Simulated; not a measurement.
# Tl2Tb2, PBE: a self-consistent calculation at fixed positions

Program: an electronic-structure code (development build), plane waves with its own PAW datasets. The cell matches entry 1527558 of the Crystallography Open Database, at 0.996 times its volume per atom.

## Input

Lengths are in Å, energies in eV and positions fractional. Keys for the starting density, mixing and convergence are left out.

```yaml
crystal:
  lattice:
    - [3.75440516, 0.0, 0.0]
    - [0.0, 3.75440516, 0.0]
    - [0.0, 0.0, 7.50881032]
  atoms:
    - { symbol: Tl, position: [0.5, 0.5, 0.25] }
    - { symbol: Tl, position: [0.5, 0.5, 0.75] }
    - { symbol: Tb, position: [0.0, 0.0, 0.0] }
    - { symbol: Tb, position: [0.0, 0.0, 0.5] }
kpoints:
  mp_grid: { grid: [5, 5, 3], shift: [0.5, 0.5, 0.0] }
magnetization:
  spin_polarized: true
scf:
  occupations: { method: fermi_dirac, width: 0.0393 }
hamiltonian:
  pseudopotentials: { kind: paw }
  xc: pbe
basis:
  ecutwfc: 420
```

## Result

- Free energy: -42777.1871 eV per cell, -10694.2968 eV per atom (its zero depends on the PAW datasets)
- Energy extrapolated to zero smearing: -42777.1535 eV per cell
- Valence electrons: 64
- k-points at the start of the run: 38 (the crystal's symmetry wasn't imposed)
- Spin: collinear
- Total spin moment of the cell: about 12.3 μB

Electrons near each atom are the smooth valence density's integral over a sphere (radii in Å: Tl 1.40, Tb 1.40). The spheres may overlap, only waves up to 11 Å⁻¹ are summed, and the values aren't ionic charges. The spin moments are the program's own, from other spheres that don't overlap.

| Atom | Electrons | Spin moment, μB |
|---|---|---|
| Tl 1 | 11.44 | -0.01 |
| Tl 2 | 11.44 | -0.01 |
| Tb 3 | 16.77 | 5.94 |
| Tb 4 | 16.77 | 5.94 |

Long-wave Fourier components of the smooth valence density, as its integral over the cell times exp(-iG·r), in electrons:

| h k l | d, Å | Re | Im |
|---|---|---|---|
| 0 0 2 | 3.754 | 9.73 | 0.00 |
| 0 1 0 | 3.754 | 9.70 | 0.00 |
| 1 0 0 | 3.754 | 9.70 | 0.00 |
| 0 1 2 | 2.655 | 32.7 | 0.00 |
| 0 1 -2 | 2.655 | 32.7 | 0.00 |
| 1 0 2 | 2.655 | 32.7 | 0.00 |
| 1 0 -2 | 2.655 | 32.7 | 0.00 |
| 1 1 0 | 2.655 | 32.7 | 0.00 |
| 1 -1 0 | 2.655 | 32.7 | 0.00 |
| 1 1 2 | 2.168 | 8.43 | 0.00 |
| 1 1 -2 | 2.168 | 8.43 | 0.00 |
| 1 -1 2 | 2.168 | 8.45 | 0.00 |
| 1 -1 -2 | 2.168 | 8.45 | 0.00 |
| 0 0 4 | 1.877 | 20.7 | 0.00 |

A later search on this cell and these settings reached a state 1.5 meV per atom lower, so the state above isn't the ground state. An open f shell has many self-consistent states, and a run often ends in a higher one.
